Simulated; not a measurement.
# EuSi2I2, r2SCAN: a self-consistent calculation at fixed positions

Program: an electronic-structure code (development build), plane waves with its own PAW datasets. The cell is a known structure type with other elements put in, at an estimated volume. It was generated, and needn't be a real material.

## Input

Lengths are in Å, energies in eV and positions fractional. Keys for the starting density, mixing and convergence are left out.

```yaml
crystal:
  lattice:
    - [2.466251, 4.271669, 0.0]
    - [-2.466251, 4.271669, 0.0]
    - [0.0, 0.0, 8.563747]
  atoms:
    - { symbol: Eu, position: [0.0, 0.0, 0.0] }
    - { symbol: Si, position: [0.33333, 0.33334, 0.2617] }
    - { symbol: Si, position: [0.66667, 0.66666, 0.7383] }
    - { symbol: I, position: [0.33333, 0.33334, 0.6298] }
    - { symbol: I, position: [0.66667, 0.66666, 0.3702] }
kpoints:
  mp_grid: { grid: [4, 4, 2], shift: [0.0, 0.0, 0.5] }
magnetization:
  spin_polarized: false
scf:
  occupations: { method: fermi_dirac }
  lower_state_search: standard
hamiltonian:
  pseudopotentials: { kind: paw }
  xc: r2scan
basis:
  ecutwfc: 500
```

## Result

- Free energy: -25103.4932 eV per cell, -5020.6986 eV per atom (its zero depends on the PAW datasets)
- Energy extrapolated to zero smearing: -25103.3779 eV per cell
- Valence electrons: 59
- k-points at the start of the run: 16 (the crystal's symmetry wasn't imposed)
- Spin: not polarised

Electrons near each atom are the smooth valence density's integral over a sphere (radii in Å: Eu 1.40, Si 1.40, I 1.40). The spheres may overlap, only waves up to 11 Å⁻¹ are summed, and the values aren't ionic charges.

| Atom | Electrons |
|---|---|
| Eu 1 | 14.59 |
| Si 2 | 2.80 |
| Si 3 | 2.80 |
| I 4 | 15.01 |
| I 5 | 15.01 |

Long-wave Fourier components of the smooth valence density, as its integral over the cell times exp(-iG·r), in electrons:

| h k l | d, Å | Re | Im |
|---|---|---|---|
| 0 0 1 | 8.564 | -6.66 | 0.00 |
| 0 0 2 | 4.282 | 6.69 | 0.00 |
| 0 1 0 | 4.272 | -2.72 | 0.00 |
| 1 0 0 | 4.272 | -2.72 | 0.00 |
| 1 1 0 | 4.272 | -2.72 | 0.00 |
| 0 1 1 | 3.822 | 31.9 | 0.00 |
| 0 1 -1 | 3.822 | 7.61 | 0.00 |
| 1 0 1 | 3.822 | 31.9 | 0.00 |
| 1 0 -1 | 3.822 | 7.61 | 0.00 |
| 1 1 1 | 3.822 | 7.62 | 0.00 |
| 1 1 -1 | 3.822 | 31.9 | 0.00 |
| 0 1 2 | 3.024 | -5.94 | 0.00 |
| 0 1 -2 | 3.024 | 28.7 | 0.00 |
| 1 0 2 | 3.024 | -5.94 | 0.00 |

This state isn't known to be the ground state.
